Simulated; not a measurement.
# Fe6Ga6Sc, r2SCAN: a self-consistent calculation at fixed positions

Program: an electronic-structure code (development build), plane waves with its own PAW datasets. The cell matches entry 1524060 of the Crystallography Open Database, at 1.009 times its volume per atom.

## Input

Lengths are in Å, energies in eV and positions fractional. Keys for the starting density, mixing and convergence are left out.

```yaml
crystal:
  lattice:
    - [-4.22867226, 4.31995661, 2.51232587]
    - [4.22867226, -4.31995661, 2.51232587]
    - [4.22867226, 4.31995661, -2.51232587]
  atoms:
    - { symbol: Fe, position: [0.5, 0.257, 0.757] }
    - { symbol: Fe, position: [0.5, 0.743, 0.243] }
    - { symbol: Ga, position: [0.335, 0.5, 0.835] }
    - { symbol: Ga, position: [0.665, 0.5, 0.165] }
    - { symbol: Ga, position: [0.0, 0.336, 0.336] }
    - { symbol: Ga, position: [0.0, 0.664, 0.664] }
    - { symbol: Sc, position: [0.0, 0.0, 0.0] }
    - { symbol: Ga, position: [0.345, 0.0, 0.345] }
    - { symbol: Ga, position: [0.655, 0.0, 0.655] }
    - { symbol: Fe, position: [0.5, 0.5, 0.5] }
    - { symbol: Fe, position: [0.0, 0.0, 0.5] }
    - { symbol: Fe, position: [0.5, 0.0, 0.0] }
    - { symbol: Fe, position: [0.0, 0.5, 0.0] }
kpoints:
  mp_grid: { grid: [4, 4, 3], shift: [0.5, 0.0, 0.0] }
magnetization:
  spin_polarized: false
scf:
  occupations: { method: fermi_dirac }
  lower_state_search: "off"
hamiltonian:
  pseudopotentials: { kind: paw }
  xc: r2scan
basis:
  ecutwfc: 500
```

## Result

- Free energy: -51795.7833 eV per cell, -3984.2910 eV per atom (its zero depends on the PAW datasets)
- Energy extrapolated to zero smearing: -51795.3858 eV per cell
- Valence electrons: 185
- k-points at the start of the run: 24
- Spin: not polarised

Electrons near each atom are the smooth valence density's integral over a sphere (radii in Å: Fe 1.40, Ga 1.40, Sc 1.40). The spheres may overlap, only waves up to 11 Å⁻¹ are summed, and the values aren't ionic charges.

| Atom | Electrons |
|---|---|
| Fe 1 | 16.03 |
| Fe 2 | 16.03 |
| Ga 3 | 12.32 |
| Ga 4 | 12.32 |
| Ga 5 | 12.19 |
| Ga 6 | 12.19 |
| Sc 7 | 9.37 |
| Ga 8 | 12.25 |
| Ga 9 | 12.25 |
| Fe 10 | 15.97 |
| Fe 11 | 15.97 |
| Fe 12 | 15.97 |
| Fe 13 | 15.97 |

Long-wave Fourier components of the smooth valence density, as its integral over the cell times exp(-iG·r), in electrons:

| h k l | d, Å | Re | Im |
|---|---|---|---|
| 0 0 1 | 6.044 | -2.66 | 0.00 |
| 1 -1 0 | 6.044 | -2.66 | 0.00 |
| 0 1 -1 | 4.343 | -20.4 | 0.00 |
| 1 0 0 | 4.343 | -20.4 | 0.00 |
| 1 -1 1 | 4.320 | -15.7 | 0.00 |
| 0 1 0 | 4.320 | -4.12 | 0.00 |
| 1 0 -1 | 4.320 | -4.12 | 0.00 |
| 1 -1 -1 | 4.229 | -39.9 | 0.00 |
| 0 1 -2 | 3.055 | -2.03 | 0.00 |
| 1 0 1 | 3.055 | -2.03 | 0.00 |
| 1 -2 1 | 3.055 | -2.03 | 0.00 |
| 2 -1 0 | 3.055 | -2.03 | 0.00 |
| 0 1 1 | 3.030 | 1.07 | 0.00 |
| 1 0 -2 | 3.030 | 1.07 | 0.00 |

This state isn't known to be the ground state.
